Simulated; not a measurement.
# TlCs2F6Rb, a composed functional: a self-consistent calculation at fixed positions

Program: an electronic-structure code (development build), plane waves with its own PAW datasets. The cell is a known structure type with other elements put in, then strained and with its atoms displaced. It was generated, and needn't be a real material.

## Input

Lengths are in Å, energies in eV and positions fractional. Keys for the starting density, mixing and convergence are left out.

```yaml
crystal:
  lattice:
    - [0.034291, 4.900034, 4.850548]
    - [4.921074, -0.122427, 5.007265]
    - [4.776677, 4.912353, 0.021971]
  atoms:
    - { symbol: Tl, position: [0.48196, 0.498213, 0.551746] }
    - { symbol: Cs, position: [0.224229, 0.258178, 0.270265] }
    - { symbol: Cs, position: [0.742721, 0.756821, 0.761827] }
    - { symbol: F, position: [0.752008, 0.237429, 0.235214] }
    - { symbol: F, position: [0.250915, 0.794516, 0.216833] }
    - { symbol: F, position: [0.236996, 0.746275, 0.767114] }
    - { symbol: F, position: [0.771966, 0.228752, 0.789997] }
    - { symbol: F, position: [0.222805, 0.219311, 0.778562] }
    - { symbol: F, position: [0.777935, 0.783281, 0.234345] }
    - { symbol: Rb, position: [0.982587, 0.000594, 0.01653] }
kpoints:
  mp_grid: { grid: [3, 3, 3], shift: [0.0, 0.0, 0.0] }
magnetization:
  spin_polarized: false
scf:
  occupations: { method: cold, width: 0.0271 }
  lower_state_search: "off"
hamiltonian:
  pseudopotentials: { kind: paw }
  xc: { exchange: r2scan, correlation: pbe }
basis:
  ecutwfc: 500
```

## Result

- Free energy: -30966.1287 eV per cell, -3096.6129 eV per atom (its zero depends on the PAW datasets)
- Energy extrapolated to zero smearing: -30966.1287 eV per cell
- Valence electrons: 82
- k-points at the start of the run: 14
- Spin: not polarised

Electrons near each atom are the smooth valence density's integral over a sphere (radii in Å: Tl 1.40, Cs 1.40, F 0.96, Rb 1.40). The spheres may overlap, only waves up to 11 Å⁻¹ are summed, and the values aren't ionic charges.

| Atom | Electrons |
|---|---|
| Tl 1 | 10.88 |
| Cs 2 | 6.68 |
| Cs 3 | 6.68 |
| F 4 | 6.66 |
| F 5 | 6.65 |
| F 6 | 6.67 |
| F 7 | 6.67 |
| F 8 | 6.65 |
| F 9 | 6.68 |
| Rb 10 | 7.88 |

Long-wave Fourier components of the smooth valence density, as its integral over the cell times exp(-iG·r), in electrons:

| h k l | d, Å | Re | Im |
|---|---|---|---|
| 0 1 0 | 5.827 | 2.41 | -0.36 |
| 1 1 1 | 5.639 | 1.90 | 1.70 |
| 0 0 1 | 5.600 | 3.09 | 2.34 |
| 1 0 0 | 5.584 | 1.22 | -0.37 |
| 1 0 1 | 4.965 | 18.3 | -1.09 |
| 1 1 0 | 4.914 | 18.5 | 0.59 |
| 0 1 1 | 4.829 | 17.6 | -4.41 |
| 0 1 -1 | 3.540 | 10.2 | 4.47 |
| 1 2 1 | 3.508 | 9.55 | -5.91 |
| 1 -1 0 | 3.500 | 9.05 | 2.73 |
| 2 1 1 | 3.447 | 9.75 | 4.99 |
| 1 1 2 | 3.425 | 8.13 | -5.26 |
| 1 0 -1 | 3.383 | 7.75 | 4.23 |
| 1 -1 1 | 3.035 | -6.12 | 1.67 |

This state isn't known to be the ground state.
